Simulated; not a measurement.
# Ce2Ti2As2F2, r2SCAN: a self-consistent calculation at fixed positions

Program: an electronic-structure code (development build), plane waves with its own PAW datasets. The cell is a known structure type with other elements put in, at an estimated volume. It was generated, and needn't be a real material.

## Input

Lengths are in Å, energies in eV and positions fractional. Keys for the starting density, mixing and convergence are left out.

```yaml
crystal:
  lattice:
    - [4.10018405, 0.0, 0.0]
    - [0.0, 4.10018405, 0.0]
    - [0.0, 0.0, 8.54777308]
  atoms:
    - { symbol: Ce, position: [0.25, 0.25, 0.13964] }
    - { symbol: Ce, position: [0.75, 0.75, 0.86036] }
    - { symbol: Ti, position: [0.75, 0.25, 0.5] }
    - { symbol: Ti, position: [0.25, 0.75, 0.5] }
    - { symbol: As, position: [0.25, 0.25, 0.65602] }
    - { symbol: As, position: [0.75, 0.75, 0.34398] }
    - { symbol: F, position: [0.75, 0.25, 0.0] }
    - { symbol: F, position: [0.25, 0.75, 0.0] }
kpoints:
  mp_grid: { grid: [5, 5, 2], shift: [0.0, 0.0, 0.5] }
magnetization:
  spin_polarized: false
scf:
  occupations: { method: fermi_dirac }
  lower_state_search: standard
hamiltonian:
  pseudopotentials: { kind: paw }
  xc: r2scan
basis:
  ecutwfc: 500
```

## Result

- Free energy: -29546.2769 eV per cell, -3693.2846 eV per atom (its zero depends on the PAW datasets)
- Energy extrapolated to zero smearing: -29546.0229 eV per cell
- Valence electrons: 92
- k-points at the start of the run: 6
- Spin: not polarised

Electrons near each atom are the smooth valence density's integral over a sphere (radii in Å: Ce 1.40, Ti 1.40, As 1.40, F 0.96). The spheres may overlap, only waves up to 11 Å⁻¹ are summed, and the values aren't ionic charges.

| Atom | Electrons |
|---|---|
| Ce 1 | 9.35 |
| Ce 2 | 9.35 |
| Ti 3 | 11.24 |
| Ti 4 | 11.24 |
| As 5 | 14.53 |
| As 6 | 14.53 |
| F 7 | 6.82 |
| F 8 | 6.82 |

Long-wave Fourier components of the smooth valence density, as its integral over the cell times exp(-iG·r), in electrons:

| h k l | d, Å | Re | Im |
|---|---|---|---|
| 0 0 1 | 8.548 | -11.4 | 0.00 |
| 0 0 2 | 4.274 | 18.6 | 0.00 |
| 0 1 1 | 3.697 | 9.50 | 0.00 |
| 0 1 -1 | 3.697 | -9.50 | 0.00 |
| 1 0 1 | 3.697 | 9.50 | 0.00 |
| 1 0 -1 | 3.697 | -9.50 | 0.00 |
| 0 1 2 | 2.959 | -27.3 | 0.00 |
| 0 1 -2 | 2.959 | 27.3 | 0.00 |
| 1 0 2 | 2.959 | -27.3 | 0.00 |
| 1 0 -2 | 2.959 | 27.3 | 0.00 |
| 1 1 0 | 2.899 | -3.70 | 0.00 |
| 1 -1 0 | 2.899 | 3.70 | 0.00 |
| 0 0 3 | 2.849 | 8.29 | 0.00 |
| 1 1 1 | 2.746 | 2.37 | 0.00 |

This state isn't known to be the ground state.
